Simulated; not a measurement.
# Te2Ni2Lu7, PBE: a self-consistent calculation at fixed positions

Program: an electronic-structure code (development build), plane waves with its own PAW datasets. The cell is a slab in vacuum. It was generated, and needn't be a real material.

## Input

Lengths are in Å, energies in eV and positions fractional. Keys for the starting density, mixing and convergence are left out.

```yaml
crystal:
  lattice:
    - [9.163733, 0.0, 0.0]
    - [0.78516, -3.705039, 0.0]
    - [0.0, 0.0, 18.378369]
  atoms:
    - { symbol: Te, position: [0.986261, 0.221674, 0.327425] }
    - { symbol: Ni, position: [0.499045, 0.021979, 0.326055] }
    - { symbol: Ni, position: [0.824275, 0.298316, 0.112808] }
    - { symbol: Te, position: [0.352356, 0.438057, 0.062039] }
    - { symbol: Lu, position: [0.873215, 0.835374, 0.215278] }
    - { symbol: Lu, position: [0.258237, 0.57508, 0.32958] }
    - { symbol: Lu, position: [0.208657, 0.157361, 0.186583] }
    - { symbol: Lu, position: [0.610387, 0.927224, 0.059234] }
    - { symbol: Lu, position: [0.697414, 0.35748, 0.372981] }
    - { symbol: Lu, position: [0.995155, 0.782454, 0.065118] }
    - { symbol: Lu, position: [0.519432, 0.446686, 0.204321] }
kpoints:
  mp_grid: { grid: [2, 5, 1], shift: [0.5, 0.5, 0.0] }
magnetization:
  spin_polarized: false
scf:
  occupations: { method: fermi_dirac }
  lower_state_search: "off"
hamiltonian:
  pseudopotentials: { kind: paw }
  xc: pbe
basis:
  ecutwfc: 420
```

## Result

- Free energy: -128768.3377 eV per cell, -11706.2125 eV per atom (its zero depends on the PAW datasets)
- Energy extrapolated to zero smearing: -128768.1947 eV per cell
- Valence electrons: 243
- k-points at the start of the run: 5
- Spin: not polarised

Electrons near each atom are the smooth valence density's integral over a sphere (radii in Å: Te 1.40, Ni 1.38, Lu 1.40). The spheres may overlap, only waves up to 11 Å⁻¹ are summed, and the values aren't ionic charges.

| Atom | Electrons |
|---|---|
| Te 1 | 14.36 |
| Ni 2 | 17.51 |
| Ni 3 | 17.78 |
| Te 4 | 14.29 |
| Lu 5 | 22.98 |
| Lu 6 | 22.86 |
| Lu 7 | 22.87 |
| Lu 8 | 22.87 |
| Lu 9 | 22.88 |
| Lu 10 | 22.96 |
| Lu 11 | 22.87 |

Long-wave Fourier components of the smooth valence density, as the integral over the cell of the density times exp(-iG·r), in electrons:

| h k l | d, Å | Re | Im |
|---|---|---|---|
| 0 0 1 | 18.378 | 51.0 | -176 |
| 0 0 2 | 9.189 | -43.2 | -30.9 |
| 1 0 0 | 8.965 | -8.04 | 16.3 |
| 1 0 1 | 8.057 | 14.7 | 11.6 |
| 1 0 -1 | 8.057 | 2.91 | 1.16 |
| 1 0 2 | 6.417 | 7.73 | -0.92 |
| 1 0 -2 | 6.417 | -5.78 | 30.3 |
| 0 0 3 | 6.126 | 31.4 | -37.3 |
| 1 0 3 | 5.058 | 10.1 | -3.39 |
| 1 0 -3 | 5.058 | -39.2 | -2.41 |
| 0 0 4 | 4.595 | -32.7 | -49.7 |
| 2 0 0 | 4.482 | 4.38 | 3.12 |
| 2 0 1 | 4.355 | 24.9 | 9.11 |
| 2 0 -1 | 4.355 | 11.6 | 8.38 |

This state isn't known to be the ground state. Spin polarisation was switched off, and a magnetic state may lie much lower.
